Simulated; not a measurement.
# Ge2Fe6, LDA: a self-consistent calculation at fixed positions

Program: an electronic-structure code (development build), plane waves with its own PAW datasets. The cell is a known structure type with other elements put in, at an estimated volume. It was generated, and needn't be a real material.

## Input

Lengths are in Å, energies in eV and positions fractional. Keys for the starting density, mixing and convergence are left out.

```yaml
crystal:
  lattice:
    - [4.801215, 0.0, 0.0]
    - [0.0, 4.801215, 0.0]
    - [0.0, 0.0, 4.801215]
  atoms:
    - { symbol: Ge, position: [0.0, 0.0, 0.0] }
    - { symbol: Ge, position: [0.5, 0.5, 0.5] }
    - { symbol: Fe, position: [0.25, 0.0, 0.5], spin: 4, spin_axis: [0.44721, 0.0, 0.89443] }
    - { symbol: Fe, position: [0.5, 0.75, 0.0], spin: 4, spin_axis: [0.44721, 0.0, -0.89443] }
    - { symbol: Fe, position: [0.75, 0.0, 0.5], spin: 4, spin_axis: [0.44721, 0.0, 0.89443] }
    - { symbol: Fe, position: [0.5, 0.25, 0.0], spin: 4, spin_axis: [0.44721, 0.0, -0.89443] }
    - { symbol: Fe, position: [0.0, 0.5, 0.75], spin: 4, spin_axis: [0.44721, 0.0, 0.89443] }
    - { symbol: Fe, position: [0.0, 0.5, 0.25], spin: 4, spin_axis: [0.44721, 0.0, -0.89443] }
kpoints:
  mp_grid: { grid: [4, 4, 4], shift: [0.5, 0.5, 0.5] }
magnetization:
  noncollinear: true
  spin_orbit: false
scf:
  occupations: { method: fermi_dirac }
hamiltonian:
  pseudopotentials: { kind: paw }
  xc: lda
basis:
  ecutwfc: 420
```

## Result

- Free energy: -34949.9877 eV per cell, -4368.7485 eV per atom (its zero depends on the PAW datasets)
- Energy extrapolated to zero smearing: -34949.9116 eV per cell
- Valence electrons: 124
- k-points at the start of the run: 6
- Spin: spinor wavefunctions
- Total spin moment of the cell: about (14.9, 0.0, 0.0) μB

Electrons near each atom are the smooth valence density's integral over a sphere (radii in Å: Ge 1.40, Fe 1.40). The spheres may overlap, only waves up to 11 Å⁻¹ are summed, and the values aren't ionic charges. The spin moments are the program's own, under a smooth weight round each atom that overlaps its neighbours', so an atom can show some of a neighbour's spin and they needn't add up to the total.

| Atom | Electrons | Spin moment (x, y, z), μB |
|---|---|---|
| Ge 1 | 13.15 | -0.04, 0.00, 0.00 |
| Ge 2 | 13.15 | -0.04, 0.00, 0.00 |
| Fe 3 | 15.66 | 2.42, 0.00, 0.00 |
| Fe 4 | 15.66 | 2.42, 0.00, 0.00 |
| Fe 5 | 15.66 | 2.42, 0.00, 0.00 |
| Fe 6 | 15.66 | 2.42, 0.00, 0.00 |
| Fe 7 | 15.66 | 2.42, 0.00, 0.00 |
| Fe 8 | 15.66 | 2.42, 0.00, 0.00 |

Long-wave Fourier components of the smooth valence density, as the integral over the cell of the density times exp(-iG·r), in electrons:

| h k l | d, Å | Re | Im |
|---|---|---|---|
| 0 1 1 | 3.395 | -3.78 | 0.00 |
| 0 1 -1 | 3.395 | -3.78 | 0.00 |
| 1 0 1 | 3.395 | -3.78 | 0.00 |
| 1 0 -1 | 3.395 | -3.78 | 0.00 |
| 1 1 0 | 3.395 | -3.78 | 0.00 |
| 1 -1 0 | 3.395 | -3.78 | 0.00 |
| 0 0 2 | 2.401 | 36.5 | 0.00 |
| 0 2 0 | 2.401 | 36.5 | 0.00 |
| 2 0 0 | 2.401 | 36.5 | 0.00 |
| 0 1 2 | 2.147 | 35.7 | 0.00 |
| 0 1 -2 | 2.147 | 35.7 | 0.00 |
| 0 2 1 | 2.147 | -35.7 | 0.00 |
| 0 2 -1 | 2.147 | -35.7 | 0.00 |
| 1 0 2 | 2.147 | -35.7 | 0.00 |

This state isn't known to be the ground state.
